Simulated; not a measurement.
# N8Be4Si4, a composed functional: a self-consistent calculation at fixed positions

Program: an electronic-structure code (development build), plane waves with its own PAW datasets. The cell is a crystal's, with a point defect. It was generated, and needn't be a real material.

## Input

Lengths are in Å, energies in eV and positions fractional. Keys for the starting density, mixing and convergence are left out.

```yaml
crystal:
  lattice:
    - [4.79762, -0.014484, -0.058867]
    - [-0.016724, 5.480931, 0.20105]
    - [-0.055283, 0.163512, 4.603866]
  atoms:
    - { symbol: "N", position: [0.007961, 0.125316, 0.337499] }
    - { symbol: "N", position: [0.894767, 0.851458, 0.863973] }
    - { symbol: "N", position: [0.446547, 0.616689, 0.892346] }
    - { symbol: "N", position: [0.547045, 0.385832, 0.391856] }
    - { symbol: Be, position: [0.119747, 0.645317, 0.017949] }
    - { symbol: "N", position: [0.925195, 0.373679, 0.517559] }
    - { symbol: Be, position: [0.363868, 0.118039, 0.45915] }
    - { symbol: Be, position: [0.612107, 0.931383, 0.991013] }
    - { symbol: Be, position: [0.069332, 0.594752, 0.392324] }
    - { symbol: "N", position: [0.905409, 0.325279, 0.882757] }
    - { symbol: "N", position: [0.416725, 0.149867, 0.853883] }
    - { symbol: "N", position: [0.626012, 0.851167, 0.408932] }
    - { symbol: Si, position: [0.1152, 0.154903, 0.99788] }
    - { symbol: Si, position: [0.924256, 0.877573, 0.487892] }
    - { symbol: Si, position: [0.391, 0.687213, 0.449571] }
    - { symbol: Si, position: [0.613526, 0.380732, 0.975312] }
kpoints:
  mp_grid: { grid: [4, 4, 4], shift: [0.5, 0.0, 0.5] }
magnetization:
  spin_polarized: false
scf:
  occupations: { method: fermi_dirac }
  lower_state_search: "off"
hamiltonian:
  pseudopotentials: { kind: paw }
  xc: { exchange: pbe, correlation: none }
basis:
  ecutwfc: 420
```

## Result

- Free energy: -5843.8606 eV per cell, -365.2413 eV per atom (its zero depends on the PAW datasets)
- Energy extrapolated to zero smearing: -5843.8188 eV per cell
- Valence electrons: 64
- k-points at the start of the run: 32
- Spin: not polarised

Electrons near each atom are the smooth valence density's integral over a sphere (radii in Å: N 1.02, Be 1.31, Si 1.40). The spheres may overlap, only waves up to 11 Å⁻¹ are summed, and the values aren't ionic charges.

| Atom | Electrons |
|---|---|
| N 1 | 5.52 |
| N 2 | 5.29 |
| N 3 | 5.34 |
| N 4 | 5.00 |
| Be 5 | 3.32 |
| N 6 | 4.87 |
| Be 7 | 3.13 |
| Be 8 | 3.77 |
| Be 9 | 4.54 |
| N 10 | 5.69 |
| N 11 | 5.51 |
| N 12 | 5.74 |
| Si 13 | 7.04 |
| Si 14 | 7.22 |
| Si 15 | 6.03 |
| Si 16 | 6.94 |

Long-wave Fourier components of the smooth valence density, as the integral over the cell of the density times exp(-iG·r), in electrons:

| h k l | d, Å | Re | Im |
|---|---|---|---|
| 0 1 0 | 5.470 | -0.18 | -4.37 |
| 1 0 0 | 4.796 | 0.68 | 5.51 |
| 0 0 1 | 4.594 | -1.06 | 2.35 |
| 0 1 1 | 3.650 | 0.27 | -1.87 |
| 1 -1 0 | 3.615 | 4.48 | 4.37 |
| 1 1 0 | 3.598 | 2.81 | -3.73 |
| 0 1 -1 | 3.399 | 0.39 | 0.32 |
| 1 0 -1 | 3.358 | -1.06 | -2.37 |
| 1 0 1 | 3.279 | -0.94 | -2.76 |
| 1 -1 -1 | 2.936 | -1.43 | -0.18 |
| 1 1 1 | 2.874 | -0.20 | -0.39 |
| 1 1 -1 | 2.793 | 2.51 | 4.07 |
| 1 -1 1 | 2.754 | 3.37 | -3.97 |
| 0 2 0 | 2.735 | -4.52 | 4.46 |

This state isn't known to be the ground state.
